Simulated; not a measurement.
# Sn4O4, r2SCAN: a self-consistent calculation at fixed positions

Program: an electronic-structure code (development build), plane waves with its own PAW datasets. The cell is strained, with displaced atoms. It was generated, and needn't be a real material.

## Input

Lengths are in Å, energies in eV and positions fractional. Keys for the starting density, mixing and convergence are left out.

```yaml
crystal:
  lattice:
    - [2.423514, 2.792463, 0.015176]
    - [2.456452, -2.821255, 0.00627]
    - [-0.047696, -0.017314, -10.872253]
  atoms:
    - { symbol: Sn, position: [0.019661, 0.016, 0.9803] }
    - { symbol: Sn, position: [0.040263, 0.95791, 0.494129] }
    - { symbol: Sn, position: [0.502146, 0.531558, 0.740535] }
    - { symbol: Sn, position: [0.568288, 0.450853, 0.234158] }
    - { symbol: O, position: [0.434359, 0.965474, 0.643006] }
    - { symbol: O, position: [0.627721, 0.099257, 0.121329] }
    - { symbol: O, position: [0.055623, 0.527549, 0.635303] }
    - { symbol: O, position: [0.911138, 0.445238, 0.123445] }
kpoints:
  mp_grid: { grid: [5, 5, 2], shift: [0.0, 0.5, 0.0] }
magnetization:
  spin_polarized: false
scf:
  occupations: { method: fermi_dirac }
  lower_state_search: "off"
hamiltonian:
  pseudopotentials: { kind: paw }
  xc: r2scan
basis:
  ecutwfc: 500
```

## Result

- Free energy: -26418.7837 eV per cell, -3302.3480 eV per atom (its zero depends on the PAW datasets)
- Energy extrapolated to zero smearing: -26418.7450 eV per cell
- Valence electrons: 80
- k-points at the start of the run: 26
- Spin: not polarised

Electrons near each atom are the smooth valence density's integral over a sphere (radii in Å: Sn 1.40, O 0.95). The spheres may overlap, only waves up to 11 Å⁻¹ are summed, and the values aren't ionic charges.

| Atom | Electrons |
|---|---|
| Sn 1 | 12.07 |
| Sn 2 | 12.04 |
| Sn 3 | 12.41 |
| Sn 4 | 13.14 |
| O 5 | 5.74 |
| O 6 | 5.86 |
| O 7 | 5.72 |
| O 8 | 5.90 |

Long-wave Fourier components of the smooth valence density, as its integral over the cell times exp(-iG·r), in electrons:

| h k l | d, Å | Re | Im |
|---|---|---|---|
| 0 0 1 | 10.872 | 1.30 | 2.10 |
| 0 0 2 | 5.436 | -1.77 | -21.6 |
| 0 1 0 | 3.704 | -0.48 | -2.04 |
| 1 0 0 | 3.661 | 1.24 | 2.90 |
| 0 0 3 | 3.624 | 0.46 | -0.18 |
| 0 1 -1 | 3.511 | 8.35 | -9.06 |
| 0 1 1 | 3.502 | -9.09 | -6.81 |
| 1 0 -1 | 3.479 | -10.4 | 8.66 |
| 1 0 1 | 3.461 | 10.5 | 7.40 |
| 0 1 -2 | 3.068 | 34.0 | -3.98 |
| 0 1 2 | 3.055 | 28.7 | 7.39 |
| 1 0 -2 | 3.049 | 28.4 | -9.74 |
| 1 0 2 | 3.025 | 34.8 | -1.61 |
| 1 -1 0 | 2.807 | 10.7 | -7.93 |

This state isn't known to be the ground state.
